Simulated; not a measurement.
# K2Sb2Mn2, PBEsol with spin-orbit coupling: a self-consistent calculation at fixed positions

Program: an electronic-structure code (development build), plane waves with its own PAW datasets. The cell is strained, with displaced atoms. It was generated, and needn't be a real material.

## Input

Lengths are in Å, energies in eV and positions fractional. Keys for the starting density, mixing and convergence are left out.

```yaml
crystal:
  lattice:
    - [4.77119, 0.011856, -0.003127]
    - [0.011856, 4.778386, 0.000442]
    - [-0.005485, 0.000775, 8.459647]
  atoms:
    - { symbol: K, position: [0.988982, 0.506704, 0.636728] }
    - { symbol: K, position: [0.474672, 0.002916, 0.352478] }
    - { symbol: Sb, position: [0.985885, 0.507878, 0.186095] }
    - { symbol: Sb, position: [0.491596, 0.970465, 0.808115] }
    - { symbol: Mn, position: [0.999582, 0.997051, 0.998232], spin: 4.5, spin_axis: [-0.00065, 9.0e-05, 1.0] }
    - { symbol: Mn, position: [0.475878, 0.519895, 0.014168], spin: -4.5, spin_axis: [-0.00065, 9.0e-05, 1.0] }
kpoints:
  mp_grid: { grid: [4, 4, 2], shift: [0.0, 0.5, 0.0] }
magnetization:
  noncollinear: true
  spin_orbit: true
scf:
  occupations: { method: fermi_dirac }
hamiltonian:
  pseudopotentials: { kind: paw_fr }
  xc: pbesol
basis:
  ecutwfc: 420
```

## Result

- Free energy: -23591.2783 eV per cell, -3931.8797 eV per atom (its zero depends on the PAW datasets)
- Energy extrapolated to zero smearing: -23591.2746 eV per cell
- Valence electrons: 78
- k-points at the start of the run: 32
- Spin: spinor wavefunctions
- Total spin moment of the cell: about (0.0, 0.0, 0.0) μB

Electrons near each atom are the smooth valence density's integral over a sphere (radii in Å: K 1.40, Sb 1.40, Mn 1.40). The spheres may overlap, only waves up to 11 Å⁻¹ are summed, and the values aren't ionic charges. The spin moments are the program's own, under a smooth weight round each atom that overlaps its neighbours', so an atom can show some of a neighbour's spin and they needn't add up to the total.

| Atom | Electrons | Spin moment (x, y, z), μB |
|---|---|---|
| K 1 | 7.82 | 0.00, 0.00, 0.00 |
| K 2 | 7.83 | 0.00, 0.00, 0.00 |
| Sb 3 | 13.19 | 0.00, 0.00, -0.01 |
| Sb 4 | 13.15 | 0.00, 0.00, 0.00 |
| Mn 5 | 13.88 | 0.23, 1.07, 3.61 |
| Mn 6 | 13.92 | -0.23, -1.07, -3.59 |

Long-wave Fourier components of the smooth valence density, as its integral over the cell times exp(-iG·r), in electrons:

| h k l | d, Å | Re | Im |
|---|---|---|---|
| 0 0 1 | 8.460 | 28.6 | -1.24 |
| 0 1 0 | 4.778 | -0.10 | 4.80 |
| 1 0 0 | 4.771 | 0.18 | -2.07 |
| 0 0 2 | 4.230 | 4.95 | -2.66 |
| 0 1 1 | 4.161 | -1.55 | 14.5 |
| 0 1 -1 | 4.160 | 1.62 | -9.31 |
| 1 0 -1 | 4.158 | 0.01 | 8.41 |
| 1 0 1 | 4.153 | 0.34 | -11.0 |
| 1 1 0 | 3.385 | -8.36 | -3.11 |
| 1 -1 0 | 3.368 | -8.77 | 1.19 |
| 0 1 2 | 3.167 | -1.08 | 25.0 |
| 1 0 -2 | 3.167 | -0.34 | 19.3 |
| 0 1 -2 | 3.167 | -0.53 | -25.1 |
| 1 0 2 | 3.163 | 3.23 | -22.4 |

This state isn't known to be the ground state.
